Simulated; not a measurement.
# Ta2Br6Ag2, PBE0: a self-consistent calculation at fixed positions

Program: an electronic-structure code (development build), plane waves with its own PAW datasets. The cell is a known structure type with other elements put in, at an estimated volume. It was generated, and needn't be a real material.

## Input

Lengths are in Å, energies in eV and positions fractional. Keys for the starting density, mixing and convergence are left out.

```yaml
crystal:
  lattice:
    - [7.169207, 0.0, 0.0]
    - [-3.584604, 6.208722, 0.0]
    - [0.0, -4.139144, 5.929234]
  atoms:
    - { symbol: Ta, position: [0.0, 0.0, 0.0] }
    - { symbol: Ta, position: [0.5, 0.0, 0.5] }
    - { symbol: Br, position: [0.8108, 0.5117, 0.753] }
    - { symbol: Br, position: [0.2413, 0.0521, 0.753] }
    - { symbol: Br, position: [0.7009, 0.9422, 0.753] }
    - { symbol: Br, position: [0.7413, 0.9422, 0.253] }
    - { symbol: Br, position: [0.2009, 0.5117, 0.253] }
    - { symbol: Br, position: [0.3108, 0.0521, 0.253] }
    - { symbol: Ag, position: [0.2492, 0.4984, 0.7476] }
    - { symbol: Ag, position: [0.7492, 0.4984, 0.2476] }
kpoints:
  mp_grid: { grid: [2, 2, 2], shift: [0, 0, 0] }
magnetization:
  spin_polarized: false
scf:
  occupations: { method: fermi_dirac }
hamiltonian:
  pseudopotentials: { kind: paw }
  xc: pbe0
basis:
  ecutwfc: 420
```

## Result

The hybrid ran on the mesh above. Its free energy and density were then corrected to a 3×4×3 mesh, by adding the change that a PBE run showed between the two meshes.

- Free energy: -51755.4284 eV per cell, -5175.5428 eV per atom (its zero depends on the PAW datasets)
- Valence electrons: 106
- k-points at the start of the run: 4
- Spin: not polarised

Electrons near each atom are the smooth valence density's integral over a sphere (radii in Å: Ta 1.40, Br 1.40, Ag 1.40). The spheres may overlap, only waves up to 11 Å⁻¹ are summed, and the values aren't ionic charges.

| Atom | Electrons |
|---|---|
| Ta 1 | 11.16 |
| Ta 2 | 11.16 |
| Br 3 | 6.21 |
| Br 4 | 6.21 |
| Br 5 | 6.21 |
| Br 6 | 6.21 |
| Br 7 | 6.21 |
| Br 8 | 6.21 |
| Ag 9 | 17.78 |
| Ag 10 | 17.78 |

Long-wave Fourier components of the smooth valence density, as its integral over the cell times exp(-iG·r), in electrons:

| h k l | d, Å | Re | Im |
|---|---|---|---|
| 1 0 -1 | 5.091 | -3.79 | -0.79 |
| 1 -1 1 | 5.091 | -3.79 | 0.79 |
| 0 1 0 | 5.091 | -3.80 | 0.79 |
| 0 1 -2 | 3.615 | 37.4 | -1.69 |
| 1 0 1 | 3.615 | 37.4 | 1.69 |
| 1 -1 -1 | 3.615 | 37.4 | -1.69 |
| 1 1 -1 | 3.585 | 35.5 | 0.00 |
| 1 -2 1 | 3.585 | 35.5 | 0.00 |
| 2 -1 0 | 3.585 | 35.5 | 0.00 |
| 1 1 0 | 3.068 | -7.69 | 0.16 |
| 1 1 -2 | 3.068 | 7.69 | 0.16 |
| 1 -2 2 | 3.068 | -7.69 | 0.16 |
| 2 -1 1 | 3.068 | 7.69 | -0.16 |
| 2 -1 -1 | 3.068 | -7.69 | -0.16 |

This state isn't known to be the ground state.
